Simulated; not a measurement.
# Re4F12, PBE: a self-consistent calculation at fixed positions

Program: an electronic-structure code (development build), plane waves with its own PAW datasets. The cell is a slab in vacuum. It was generated, and needn't be a real material.

## Input

Lengths are in Å, energies in eV and positions fractional. Keys for the starting density, mixing and convergence are left out.

```yaml
crystal:
  lattice:
    - [4.921328, 0.0, 0.0]
    - [-0.478204, -6.996626, 0.0]
    - [0.0, 0.0, 15.491542]
  atoms:
    - { symbol: Re, position: [0.907096, 0.121834, 0.026616] }
    - { symbol: Re, position: [0.396617, 0.589966, 0.195954] }
    - { symbol: Re, position: [0.863214, 0.589362, 0.035072] }
    - { symbol: Re, position: [0.404846, 0.09061, 0.190836] }
    - { symbol: F, position: [0.848235, 0.872892, 0.032988] }
    - { symbol: F, position: [0.319474, 0.345255, 0.196827] }
    - { symbol: F, position: [0.193654, 0.062725, 0.093434] }
    - { symbol: F, position: [0.692393, 0.553714, 0.253307] }
    - { symbol: F, position: [0.696687, 0.125496, 0.130051] }
    - { symbol: F, position: [0.195806, 0.61838, 0.277171] }
    - { symbol: F, position: [0.941925, 0.363863, 0.033713] }
    - { symbol: F, position: [0.467457, 0.827995, 0.202707] }
    - { symbol: F, position: [0.120684, 0.62429, 0.126729] }
    - { symbol: F, position: [0.6167, 0.099237, 0.283221] }
    - { symbol: F, position: [0.616226, 0.57, 0.111313] }
    - { symbol: F, position: [0.10481, 0.058153, 0.266519] }
kpoints:
  mp_grid: { grid: [4, 3, 1], shift: [0.0, 0.5, 0.0] }
magnetization:
  spin_polarized: false
scf:
  occupations: { method: fermi_dirac }
  lower_state_search: "off"
hamiltonian:
  pseudopotentials: { kind: paw }
  xc: pbe
basis:
  ecutwfc: 420
```

## Result

- Free energy: -53139.5160 eV per cell, -3321.2197 eV per atom (its zero depends on the PAW datasets)
- Energy extrapolated to zero smearing: -53139.3193 eV per cell
- Valence electrons: 144
- k-points at the start of the run: 7
- Spin: not polarised

Electrons near each atom are the smooth valence density's integral over a sphere (radii in Å: Re 1.40, F 0.96). The spheres may overlap, only waves up to 11 Å⁻¹ are summed, and the values aren't ionic charges.

| Atom | Electrons |
|---|---|
| Re 1 | 15.38 |
| Re 2 | 18.04 |
| Re 3 | 15.52 |
| Re 4 | 15.82 |
| F 5 | 6.95 |
| F 6 | 7.03 |
| F 7 | 6.97 |
| F 8 | 6.88 |
| F 9 | 7.02 |
| F 10 | 7.01 |
| F 11 | 7.25 |
| F 12 | 7.08 |
| F 13 | 7.00 |
| F 14 | 6.82 |
| F 15 | 7.21 |
| F 16 | 6.74 |

Long-wave Fourier components of the smooth valence density, as its integral over the cell times exp(-iG·r), in electrons:

| h k l | d, Å | Re | Im |
|---|---|---|---|
| 0 0 1 | 15.492 | 73.6 | -94.6 |
| 0 0 2 | 7.746 | -16.7 | -60.1 |
| 0 1 0 | 6.997 | -1.28 | -1.46 |
| 0 1 1 | 6.377 | -0.47 | -0.96 |
| 0 1 -1 | 6.377 | -2.70 | -3.66 |
| 0 1 2 | 5.192 | 1.22 | -0.52 |
| 0 1 -2 | 5.192 | 0.57 | -7.09 |
| 0 0 3 | 5.164 | -5.35 | 1.65 |
| 1 0 0 | 4.910 | -0.51 | 2.54 |
| 1 0 1 | 4.680 | 3.41 | 34.7 |
| 1 0 -1 | 4.680 | 30.2 | -5.25 |
| 0 1 3 | 4.155 | 2.01 | -2.91 |
| 0 1 -3 | 4.155 | 5.65 | -3.26 |
| 1 -1 0 | 4.154 | -0.14 | 2.64 |

This state isn't known to be the ground state.
